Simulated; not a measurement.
# Os2H2Ta, PBE with spin-orbit coupling: a self-consistent calculation at fixed positions

Program: an electronic-structure code (development build), plane waves with its own PAW datasets. The cell is a known structure type with other elements put in, at an estimated volume. It was generated, and needn't be a real material.

## Input

Lengths are in Å, energies in eV and positions fractional. Keys for the starting density, mixing and convergence are left out.

```yaml
crystal:
  lattice:
    - [3.752687, 0.0, 0.0]
    - [-1.876344, 3.249924, 0.0]
    - [0.0, 0.0, 3.831232]
  atoms:
    - { symbol: Os, position: [0.3333, 0.6667, 0.5] }
    - { symbol: Os, position: [0.6666, 0.3333, 0.5] }
    - { symbol: H, position: [0.6667, 0.3333, 0.0] }
    - { symbol: H, position: [0.3334, 0.6667, 0.0] }
    - { symbol: Ta, position: [0.0, 0.0, 0.0] }
kpoints:
  mp_grid: { grid: [6, 6, 5], shift: [0.0, 0.0, 0.0] }
magnetization:
  noncollinear: true
  spin_orbit: true
scf:
  occupations: { method: fermi_dirac }
hamiltonian:
  pseudopotentials: { kind: paw_fr }
  xc: pbe
basis:
  ecutwfc: 420
```

## Result

- Free energy: -32808.0723 eV per cell, -6561.6145 eV per atom (its zero depends on the PAW datasets)
- Energy extrapolated to zero smearing: -32808.0364 eV per cell
- Valence electrons: 47
- k-points at the start of the run: 39
- Spin: spinor wavefunctions, with every site's spin moment under 0.01 μB

Electrons near each atom are the smooth valence density's integral over a sphere (radii in Å: Os 1.40, H 0.66, Ta 1.40). The spheres may overlap, only waves up to 11 Å⁻¹ are summed, and the values aren't ionic charges.

| Atom | Electrons |
|---|---|
| Os 1 | 16.46 |
| Os 2 | 16.46 |
| H 3 | 0.71 |
| H 4 | 0.71 |
| Ta 5 | 11.41 |

Long-wave Fourier components of the smooth valence density, as its integral over the cell times exp(-iG·r), in electrons:

| h k l | d, Å | Re | Im |
|---|---|---|---|
| 0 0 1 | 3.831 | -12.6 | 0.00 |
| 0 1 0 | 3.250 | -3.30 | 0.00 |
| 1 0 0 | 3.250 | -3.31 | 0.00 |
| 1 -1 0 | 3.250 | -3.31 | 0.00 |
| 0 1 1 | 2.478 | 11.8 | 0.00 |
| 0 1 -1 | 2.478 | 11.8 | 0.00 |
| 1 0 1 | 2.478 | 11.8 | 0.00 |
| 1 0 -1 | 2.478 | 11.8 | 0.00 |
| 1 -1 1 | 2.478 | 11.8 | 0.00 |
| 1 -1 -1 | 2.478 | 11.8 | 0.00 |
| 0 0 2 | 1.916 | 13.3 | 0.00 |
| 1 1 0 | 1.876 | 12.6 | 0.00 |
| 1 -2 0 | 1.876 | 12.6 | 0.00 |
| 2 -1 0 | 1.876 | 12.6 | 0.01 |

This state isn't known to be the ground state.
